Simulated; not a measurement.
# F6Rb2Th, PBE0: a self-consistent calculation at fixed positions

Program: an electronic-structure code (development build), plane waves with its own PAW datasets. The cell matches entry 2310863 of the Crystallography Open Database, at 1.003 times its volume per atom.

## Input

Lengths are in Å, energies in eV and positions fractional. Keys for the starting density, mixing and convergence are left out.

```yaml
crystal:
  lattice:
    - [3.428421, 5.938196, 0.0]
    - [-3.428421, 5.938196, 0.0]
    - [0.0, 0.0, 3.833826]
  atoms:
    - { symbol: F, position: [0.22, 0.78, 0.5] }
    - { symbol: F, position: [0.78, 0.0, 0.5] }
    - { symbol: F, position: [0.0, 0.22, 0.5] }
    - { symbol: Rb, position: [0.3333, 0.3334, 0.5] }
    - { symbol: Rb, position: [0.6667, 0.6666, 0.5] }
    - { symbol: F, position: [0.64, 0.36, 0.0] }
    - { symbol: F, position: [0.36, 0.0, 0.0] }
    - { symbol: F, position: [0.0, 0.64, 0.0] }
    - { symbol: Th, position: [0.0, 0.0, 0.0] }
kpoints:
  mp_grid: { grid: [2, 2, 3], shift: [0, 0, 0] }
magnetization:
  spin_polarized: false
scf:
  occupations: { method: fermi_dirac, width: 0.0136 }
hamiltonian:
  pseudopotentials: { kind: paw }
  xc: pbe0
basis:
  ecutwfc: 420
```

## Result

The hybrid ran on the mesh above. Its free energy and density were then corrected to a 3×3×5 mesh, by adding the change that a PBE run showed between the two meshes.

- Free energy: -24637.0181 eV per cell, -2737.4465 eV per atom (its zero depends on the PAW datasets)
- Valence electrons: 72
- k-points at the start of the run: 6
- Spin: not polarised

Electrons near each atom are the smooth valence density's integral over a sphere (radii in Å: F 0.96, Rb 1.40, Th 1.40). The spheres may overlap, only waves up to 11 Å⁻¹ are summed, and the values aren't ionic charges.

| Atom | Electrons |
|---|---|
| F 1 | 6.77 |
| F 2 | 6.77 |
| F 3 | 6.77 |
| Rb 4 | 7.49 |
| Rb 5 | 7.49 |
| F 6 | 6.72 |
| F 7 | 6.72 |
| F 8 | 6.72 |
| Th 9 | 8.27 |

Long-wave Fourier components of the smooth valence density, as its integral over the cell times exp(-iG·r), in electrons:

| h k l | d, Å | Re | Im |
|---|---|---|---|
| 0 1 0 | 5.938 | 8.55 | 0.00 |
| 1 0 0 | 5.938 | 8.56 | 0.00 |
| 1 1 0 | 5.938 | 8.56 | 0.00 |
| 0 0 1 | 3.834 | -5.31 | 0.00 |
| 1 2 0 | 3.428 | 2.63 | -5.69 |
| 1 -1 0 | 3.428 | 2.63 | -5.69 |
| 2 1 0 | 3.428 | 2.63 | 5.69 |
| 0 1 1 | 3.221 | -0.62 | 0.00 |
| 0 1 -1 | 3.221 | -0.62 | 0.00 |
| 1 0 1 | 3.221 | -0.62 | 0.00 |
| 1 0 -1 | 3.221 | -0.62 | 0.00 |
| 1 1 1 | 3.221 | -0.62 | 0.00 |
| 1 1 -1 | 3.221 | -0.62 | 0.00 |
| 0 2 0 | 2.969 | -1.67 | 0.00 |

This state isn't known to be the ground state.
